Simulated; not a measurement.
# DyMn, PBE +U: a self-consistent calculation at fixed positions

Program: an electronic-structure code (development build), plane waves with its own PAW datasets. The cell is a known structure type with other elements put in, at an estimated volume. It was generated, and needn't be a real material.

## Input

Lengths are in Å, energies in eV and positions fractional. Keys for the starting density, mixing and convergence are left out.

```yaml
crystal:
  lattice:
    - [0.0, 2.79050397, 2.79050397]
    - [2.79050397, 0.0, 2.79050397]
    - [2.79050397, 2.79050397, 0.0]
  atoms:
    - { symbol: Dy, position: [0.0, 0.0, 0.0], spin: 5, spin_axis: [0.70711, 0.70711, 0.0] }
    - { symbol: Mn, position: [0.5, 0.5, 0.5], spin: -4.5, spin_axis: [0.70711, 0.70711, 0.0] }
kpoints:
  mp_grid: { grid: [6, 6, 6], shift: [0.0, 0.0, 0.0] }
magnetization:
  noncollinear: true
  spin_orbit: false
scf:
  occupations: { method: fermi_dirac }
hamiltonian:
  pseudopotentials: { kind: paw }
  xc: pbe
  hubbard:
    projectors: all-electron-ortho-atomic
    sites: [{ species: Dy, l: f, u: 4.55, j: 0.58 }]
basis:
  ecutwfc: 420
```

## Result

- Free energy: -14502.5446 eV per cell, -7251.2723 eV per atom (its zero depends on the PAW datasets)
- Energy extrapolated to zero smearing: -14502.4936 eV per cell
- Valence electrons: 35
- k-points at the start of the run: 46
- Spin: spinor wavefunctions
- Total spin moment of the cell: about (1.7, 1.7, 0.0) μB

Electrons near each atom are the smooth valence density's integral over a sphere (radii in Å: Dy 1.40, Mn 1.40). The spheres may overlap, only waves up to 11 Å⁻¹ are summed, and the values aren't ionic charges. The spin moments are the program's own, under a smooth weight round each atom that overlaps its neighbours', so an atom can show some of a neighbour's spin and they needn't add up to the total.

| Atom | Electrons | Spin moment (x, y, z), μB |
|---|---|---|
| Dy 1 | 17.93 | 3.52, 3.52, 0.00 |
| Mn 2 | 14.37 | -2.00, -2.00, 0.00 |

Eigenvalues of the Hubbard occupation matrices (spin and orbital together):

- Dy 1 4f: 0.00 0.01 0.01 0.01 0.02 1.00 1.00 1.00 1.00 1.00 1.00 1.00 1.00 1.00

Long-wave Fourier components of the smooth valence density, as its integral over the cell times exp(-iG·r), in electrons:

| h k l | d, Å | Re | Im |
|---|---|---|---|
| 0 0 1 | 3.222 | 2.30 | 0.00 |
| 0 1 0 | 3.222 | 2.30 | 0.00 |
| 1 0 0 | 3.222 | 2.30 | 0.00 |
| 1 1 1 | 3.222 | 2.30 | 0.00 |
| 0 1 1 | 2.791 | 21.7 | 0.00 |
| 1 0 1 | 2.791 | 21.7 | 0.00 |
| 1 1 0 | 2.791 | 21.7 | 0.00 |
| 0 1 -1 | 1.973 | 15.8 | 0.00 |
| 1 0 -1 | 1.973 | 15.8 | 0.00 |
| 1 1 2 | 1.973 | 15.8 | 0.00 |
| 1 2 1 | 1.973 | 15.8 | 0.00 |
| 1 -1 0 | 1.973 | 15.8 | 0.00 |
| 2 1 1 | 1.973 | 15.8 | 0.00 |
| 0 1 2 | 1.683 | 0.44 | 0.00 |

This state isn't known to be the ground state. An open f shell has many self-consistent states, and a run often ends in a higher one.
